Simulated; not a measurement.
# SCu, LC-ωPBE: a self-consistent calculation at fixed positions

Program: an electronic-structure code (development build), plane waves with its own PAW datasets. The cell is a known structure type with other elements put in, at an estimated volume. It was generated, and needn't be a real material.

## Input

Lengths are in Å, energies in eV and positions fractional. Keys for the starting density, mixing and convergence are left out.

```yaml
crystal:
  lattice:
    - [0.0, 2.576797, 2.576797]
    - [2.576797, 0.0, 2.576797]
    - [2.576797, 2.576797, 0.0]
  atoms:
    - { symbol: S, position: [0.5, 0.5, 0.5] }
    - { symbol: Cu, position: [0.0, 0.0, 0.0], spin: 1.0 }
kpoints:
  mp_grid: { grid: [6, 6, 6], shift: [0, 0, 0] }
magnetization:
  spin_polarized: true
scf:
  occupations: { method: fermi_dirac }
hamiltonian:
  pseudopotentials: { kind: paw }
  xc: lc_wpbe
basis:
  ecutwfc: 420
```

## Result

- Free energy: -7528.1334 eV per cell, -3764.0667 eV per atom (its zero depends on the PAW datasets)
- Energy extrapolated to zero smearing: -7528.1324 eV per cell
- Valence electrons: 25
- k-points at the start of the run: 16
- Spin: collinear
- Total spin moment of the cell: about 1.0 μB

Electrons near each atom are the smooth valence density's integral over a sphere (radii in Å: S 1.32, Cu 1.40). The spheres may overlap, only waves up to 11 Å⁻¹ are summed, and the values aren't ionic charges. The spin moments are the program's own, from other spheres that don't overlap.

| Atom | Electrons | Spin moment, μB |
|---|---|---|
| S 1 | 5.25 | 0.55 |
| Cu 2 | 18.15 | 0.36 |

Long-wave Fourier components of the smooth valence density, as its integral over the cell times exp(-iG·r), in electrons:

| h k l | d, Å | Re | Im |
|---|---|---|---|
| 0 0 1 | 2.975 | 11.9 | 0.00 |
| 0 1 0 | 2.975 | 11.9 | 0.00 |
| 1 0 0 | 2.975 | 11.9 | 0.00 |
| 1 1 1 | 2.975 | 11.9 | 0.00 |
| 0 1 1 | 2.577 | 15.3 | 0.00 |
| 1 0 1 | 2.577 | 15.3 | 0.00 |
| 1 1 0 | 2.577 | 15.3 | 0.00 |
| 0 1 -1 | 1.822 | 11.0 | 0.00 |
| 1 0 -1 | 1.822 | 11.0 | 0.00 |
| 1 1 2 | 1.822 | 11.0 | 0.00 |
| 1 2 1 | 1.822 | 11.0 | 0.00 |
| 1 -1 0 | 1.822 | 11.0 | 0.00 |
| 2 1 1 | 1.822 | 11.0 | 0.00 |
| 0 1 2 | 1.554 | 9.01 | 0.00 |

This state isn't known to be the ground state.
